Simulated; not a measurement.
# TlCs2Br6, r2SCAN0: a self-consistent calculation at fixed positions

Program: an electronic-structure code (development build), plane waves with its own PAW datasets. The cell is a known structure type with other elements put in, at an estimated volume. It was generated, and needn't be a real material.

## Input

Lengths are in Å, energies in eV and positions fractional. Keys for the starting density, mixing and convergence are left out.

```yaml
crystal:
  lattice:
    - [0.0, 5.4287, 5.4287]
    - [5.4287, 0.0, 5.4287]
    - [5.4287, 5.4287, 0.0]
  atoms:
    - { symbol: Tl, position: [0.0, 0.0, 0.0] }
    - { symbol: Cs, position: [0.25, 0.25, 0.25] }
    - { symbol: Cs, position: [0.75, 0.75, 0.75] }
    - { symbol: Br, position: [0.765, 0.235, 0.235] }
    - { symbol: Br, position: [0.235, 0.765, 0.235] }
    - { symbol: Br, position: [0.235, 0.765, 0.765] }
    - { symbol: Br, position: [0.765, 0.235, 0.765] }
    - { symbol: Br, position: [0.235, 0.235, 0.765] }
    - { symbol: Br, position: [0.765, 0.765, 0.235] }
kpoints:
  mp_grid: { grid: [2, 2, 2], shift: [0, 0, 0] }
magnetization:
  spin_polarized: false
scf:
  occupations: { method: fermi_dirac }
hamiltonian:
  pseudopotentials: { kind: paw }
  xc: r2scan0
basis:
  ecutwfc: 500
```

## Result

The hybrid ran on the mesh above. Its free energy and density were then corrected to a 3×3×3 mesh, by adding the change that an r2SCAN run showed between the two meshes.

- Free energy: -39591.5372 eV per cell, -4399.0597 eV per atom (its zero depends on the PAW datasets)
- Valence electrons: 73
- k-points at the start of the run: 3
- Spin: not polarised

Electrons near each atom are the smooth valence density's integral over a sphere (radii in Å: Tl 1.40, Cs 1.40, Br 1.40). The spheres may overlap, only waves up to 11 Å⁻¹ are summed, and the values aren't ionic charges.

| Atom | Electrons |
|---|---|
| Tl 1 | 11.48 |
| Cs 2 | 6.67 |
| Cs 3 | 6.67 |
| Br 4 | 6.11 |
| Br 5 | 6.11 |
| Br 6 | 6.11 |
| Br 7 | 6.11 |
| Br 8 | 6.11 |
| Br 9 | 6.11 |

Long-wave Fourier components of the smooth valence density, as its integral over the cell times exp(-iG·r), in electrons:

| h k l | d, Å | Re | Im |
|---|---|---|---|
| 0 0 1 | 6.269 | 14.1 | 0.00 |
| 0 1 0 | 6.269 | 14.1 | 0.00 |
| 1 0 0 | 6.269 | 14.1 | 0.00 |
| 1 1 1 | 6.269 | 14.1 | 0.00 |
| 0 1 1 | 5.429 | 8.93 | 0.00 |
| 1 0 1 | 5.429 | 8.93 | 0.00 |
| 1 1 0 | 5.429 | 8.93 | 0.00 |
| 0 1 -1 | 3.839 | 9.27 | 0.00 |
| 1 0 -1 | 3.839 | 9.27 | 0.00 |
| 1 1 2 | 3.839 | 9.27 | 0.00 |
| 1 2 1 | 3.839 | 9.27 | 0.00 |
| 1 -1 0 | 3.839 | 9.27 | 0.00 |
| 2 1 1 | 3.839 | 9.27 | 0.00 |
| 0 1 2 | 3.274 | 6.82 | 0.00 |

This state isn't known to be the ground state.
